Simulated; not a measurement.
# Sr2O6Ce2, BLYP: a self-consistent calculation at fixed positions

Program: an electronic-structure code (development build), plane waves with its own PAW datasets. The cell is a known structure type with other elements put in, at an estimated volume. It was generated, and needn't be a real material.

## Input

Lengths are in Å, energies in eV and positions fractional. Keys for the starting density, mixing and convergence are left out.

```yaml
crystal:
  lattice:
    - [6.120712, 0.0, 0.0]
    - [3.050173, 5.306556, 0.0]
    - [3.050173, 1.764926, 5.004456]
  atoms:
    - { symbol: Sr, position: [0.25, 0.25, 0.25] }
    - { symbol: Sr, position: [0.75, 0.75, 0.75] }
    - { symbol: O, position: [0.79914, 0.70086, 0.25] }
    - { symbol: O, position: [0.25, 0.79914, 0.70086] }
    - { symbol: O, position: [0.70086, 0.25, 0.79914] }
    - { symbol: O, position: [0.20086, 0.29914, 0.75] }
    - { symbol: O, position: [0.75, 0.20086, 0.29914] }
    - { symbol: O, position: [0.29914, 0.75, 0.20086] }
    - { symbol: Ce, position: [0.0, 0.0, 0.0] }
    - { symbol: Ce, position: [0.5, 0.5, 0.5] }
kpoints:
  mp_grid: { grid: [4, 4, 4], shift: [0.5, 0.5, 0.5] }
magnetization:
  spin_polarized: false
scf:
  occupations: { method: gaussian, width: 0.2192 }
  lower_state_search: "off"
hamiltonian:
  pseudopotentials: { kind: paw }
  xc: blyp
basis:
  ecutwfc: 420
```

## Result

- Free energy: -23735.7085 eV per cell, -2373.5708 eV per atom (its zero depends on the PAW datasets)
- Energy extrapolated to zero smearing: -23735.7085 eV per cell
- Valence electrons: 80
- k-points at the start of the run: 10
- Spin: not polarised

Electrons near each atom are the smooth valence density's integral over a sphere (radii in Å: Sr 1.40, O 0.95, Ce 1.40). The spheres may overlap, only waves up to 11 Å⁻¹ are summed, and the values aren't ionic charges.

| Atom | Electrons |
|---|---|
| Sr 1 | 7.93 |
| Sr 2 | 7.93 |
| O 3 | 5.70 |
| O 4 | 5.70 |
| O 5 | 5.70 |
| O 6 | 5.70 |
| O 7 | 5.70 |
| O 8 | 5.70 |
| Ce 9 | 9.79 |
| Ce 10 | 9.79 |

Long-wave Fourier components of the smooth valence density, as the integral over the cell of the density times exp(-iG·r), in electrons:

| h k l | d, Å | Re | Im |
|---|---|---|---|
| 1 0 1 | 4.332 | 11.4 | 0.00 |
| 1 1 0 | 4.332 | 11.4 | 0.00 |
| 0 1 1 | 4.332 | 11.4 | 0.00 |
| 0 1 -1 | 3.065 | 8.88 | 0.00 |
| 1 0 -1 | 3.065 | 8.88 | 0.00 |
| 1 -1 0 | 3.065 | 8.88 | 0.00 |
| 2 1 1 | 3.060 | 10.6 | 0.00 |
| 1 2 1 | 3.060 | 10.6 | 0.00 |
| 1 1 2 | 3.060 | 10.6 | 0.00 |
| 2 0 1 | 2.612 | 9.84 | 0.00 |
| 1 2 0 | 2.612 | 9.84 | 0.00 |
| 2 1 0 | 2.612 | -9.84 | 0.00 |
| 0 2 1 | 2.612 | -9.84 | 0.00 |
| 1 0 2 | 2.612 | -9.84 | 0.00 |

This state isn't known to be the ground state. Spin polarisation was switched off, and a magnetic state may lie much lower.
